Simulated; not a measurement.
# In2Ge4Cd4, a composed functional: a self-consistent calculation at fixed positions

Program: an electronic-structure code (development build), plane waves with its own PAW datasets. The cell is a known structure type with other elements put in, at an estimated volume. It was generated, and needn't be a real material.

## Input

Lengths are in Å, energies in eV and positions fractional. Keys for the starting density, mixing and convergence are left out.

```yaml
crystal:
  lattice:
    - [7.174163, 0.0, 0.0]
    - [0.0, 7.174163, 0.0]
    - [0.0, 0.0, 4.140383]
  atoms:
    - { symbol: In, position: [0.0, 0.0, 0.0] }
    - { symbol: In, position: [0.5, 0.5, 0.0] }
    - { symbol: Ge, position: [0.38147, 0.88147, 0.0] }
    - { symbol: Ge, position: [0.11853, 0.38147, 0.0] }
    - { symbol: Ge, position: [0.61853, 0.11853, 0.0] }
    - { symbol: Ge, position: [0.88147, 0.61853, 0.0] }
    - { symbol: Cd, position: [0.17917, 0.67917, 0.5] }
    - { symbol: Cd, position: [0.32083, 0.17917, 0.5] }
    - { symbol: Cd, position: [0.82083, 0.32083, 0.5] }
    - { symbol: Cd, position: [0.67917, 0.82083, 0.5] }
kpoints:
  mp_grid: { grid: [3, 3, 4], shift: [0.5, 0.5, 0.5] }
magnetization:
  spin_polarized: false
scf:
  occupations: { method: fermi_dirac }
  lower_state_search: "off"
hamiltonian:
  pseudopotentials: { kind: paw }
  xc:
    exchange: { pbe: { weight: 1.0, kappa: 1.216, mu: 0.265 } }
    correlation: pbe
basis:
  ecutwfc: 420
```

## Result

- Free energy: -61760.8031 eV per cell, -6176.0803 eV per atom (its zero depends on the PAW datasets)
- Energy extrapolated to zero smearing: -61760.7294 eV per cell
- Valence electrons: 162
- k-points at the start of the run: 6
- Spin: not polarised

Electrons near each atom are the smooth valence density's integral over a sphere (radii in Å: In 1.40, Ge 1.40, Cd 1.40). The spheres may overlap, only waves up to 11 Å⁻¹ are summed, and the values aren't ionic charges.

| Atom | Electrons |
|---|---|
| In 1 | 11.41 |
| In 2 | 11.41 |
| Ge 3 | 12.94 |
| Ge 4 | 12.94 |
| Ge 5 | 12.94 |
| Ge 6 | 12.94 |
| Cd 7 | 18.70 |
| Cd 8 | 18.70 |
| Cd 9 | 18.70 |
| Cd 10 | 18.70 |

Long-wave Fourier components of the smooth valence density, as its integral over the cell times exp(-iG·r), in electrons:

| h k l | d, Å | Re | Im |
|---|---|---|---|
| 1 1 0 | 5.073 | -17.8 | 0.00 |
| 1 -1 0 | 5.073 | -17.8 | 0.00 |
| 0 0 1 | 4.140 | 0.17 | 0.00 |
| 0 2 0 | 3.587 | -16.9 | 0.00 |
| 2 0 0 | 3.587 | -16.9 | 0.00 |
| 1 2 0 | 3.208 | -12.3 | 0.00 |
| 1 -2 0 | 3.208 | 12.3 | 0.00 |
| 2 1 0 | 3.208 | 12.3 | 0.00 |
| 2 -1 0 | 3.208 | -12.3 | 0.00 |
| 1 1 1 | 3.208 | 4.69 | 0.00 |
| 1 1 -1 | 3.208 | 4.69 | 0.00 |
| 1 -1 1 | 3.208 | 4.69 | 0.00 |
| 1 -1 -1 | 3.208 | 4.69 | 0.00 |
| 0 2 1 | 2.711 | 48.1 | 0.00 |

This state isn't known to be the ground state.
